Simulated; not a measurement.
# S4C4N4Ag4, a composed functional: a self-consistent calculation at fixed positions

Program: an electronic-structure code (development build), plane waves with its own PAW datasets. The cell is strained, with displaced atoms. It was generated, and needn't be a real material.

## Input

Lengths are in Å, energies in eV and positions fractional. Keys for the starting density, mixing and convergence are left out.

```yaml
crystal:
  lattice:
    - [4.028904, 0.034382, -0.018028]
    - [0.059307, 7.221424, -0.076826]
    - [-0.049537, -0.122378, 11.248842]
  atoms:
    - { symbol: S, position: [0.967932, 0.544486, 0.251961] }
    - { symbol: S, position: [0.498166, 0.979644, 0.734034] }
    - { symbol: S, position: [0.995418, 0.496981, 0.762937] }
    - { symbol: S, position: [0.519138, 0.032744, 0.260124] }
    - { symbol: C, position: [0.03584, 0.658288, 0.099849] }
    - { symbol: C, position: [0.502598, 0.843461, 0.626759] }
    - { symbol: C, position: [0.984102, 0.332625, 0.888881] }
    - { symbol: C, position: [0.51143, 0.157481, 0.394284] }
    - { symbol: "N", position: [0.034216, 0.76481, 0.0255] }
    - { symbol: "N", position: [0.48358, 0.736786, 0.538252] }
    - { symbol: "N", position: [0.002517, 0.261971, 0.978623] }
    - { symbol: "N", position: [0.500882, 0.288719, 0.467781] }
    - { symbol: Ag, position: [0.995519, 0.173604, 0.15496] }
    - { symbol: Ag, position: [0.479035, 0.322683, 0.645065] }
    - { symbol: Ag, position: [0.005497, 0.819301, 0.849094] }
    - { symbol: Ag, position: [0.51578, 0.660663, 0.360867] }
kpoints:
  mp_grid: { grid: [5, 3, 2], shift: [0.0, 0.0, 0.0] }
magnetization:
  spin_polarized: false
scf:
  occupations: { method: gaussian, width: 0.0432 }
  lower_state_search: "off"
hamiltonian:
  pseudopotentials: { kind: paw }
  xc: { exchange: r2scan, correlation: pbesol }
basis:
  ecutwfc: 500
```

## Result

- Free energy: -36631.1544 eV per cell, -2289.4472 eV per atom (its zero depends on the PAW datasets)
- Energy extrapolated to zero smearing: -36631.1544 eV per cell
- Valence electrons: 136
- k-points at the start of the run: 16
- Spin: not polarised

Electrons near each atom are the smooth valence density's integral over a sphere (radii in Å: S 1.32, C 1.06, N 1.02, Ag 1.40). The spheres may overlap, only waves up to 11 Å⁻¹ are summed, and the values aren't ionic charges.

| Atom | Electrons |
|---|---|
| S 1 | 5.36 |
| S 2 | 5.93 |
| S 3 | 5.38 |
| S 4 | 5.55 |
| C 5 | 4.61 |
| C 6 | 4.75 |
| C 7 | 4.69 |
| C 8 | 4.43 |
| N 9 | 5.43 |
| N 10 | 5.19 |
| N 11 | 5.41 |
| N 12 | 5.21 |
| Ag 13 | 18.06 |
| Ag 14 | 18.09 |
| Ag 15 | 18.12 |
| Ag 16 | 18.14 |

Long-wave Fourier components of the smooth valence density, as its integral over the cell times exp(-iG·r), in electrons:

| h k l | d, Å | Re | Im |
|---|---|---|---|
| 0 0 1 | 11.247 | -2.11 | 0.72 |
| 0 1 0 | 7.219 | -2.79 | 0.41 |
| 0 1 -1 | 6.135 | 16.7 | 0.36 |
| 0 1 1 | 6.017 | 10.9 | 1.19 |
| 0 0 2 | 5.623 | -18.2 | 0.54 |
| 0 1 -2 | 4.483 | 33.7 | 4.03 |
| 0 1 2 | 4.391 | -39.7 | -2.84 |
| 1 0 0 | 4.028 | -0.06 | -0.74 |
| 1 0 -1 | 3.803 | 55.2 | 0.03 |
| 1 0 1 | 3.782 | 62.9 | -1.66 |
| 0 0 3 | 3.749 | 0.70 | -0.75 |
| 0 2 0 | 3.610 | -38.7 | -2.06 |
| 1 1 0 | 3.543 | 9.06 | 1.60 |
| 1 -1 0 | 3.493 | 9.52 | -1.68 |

This state isn't known to be the ground state.
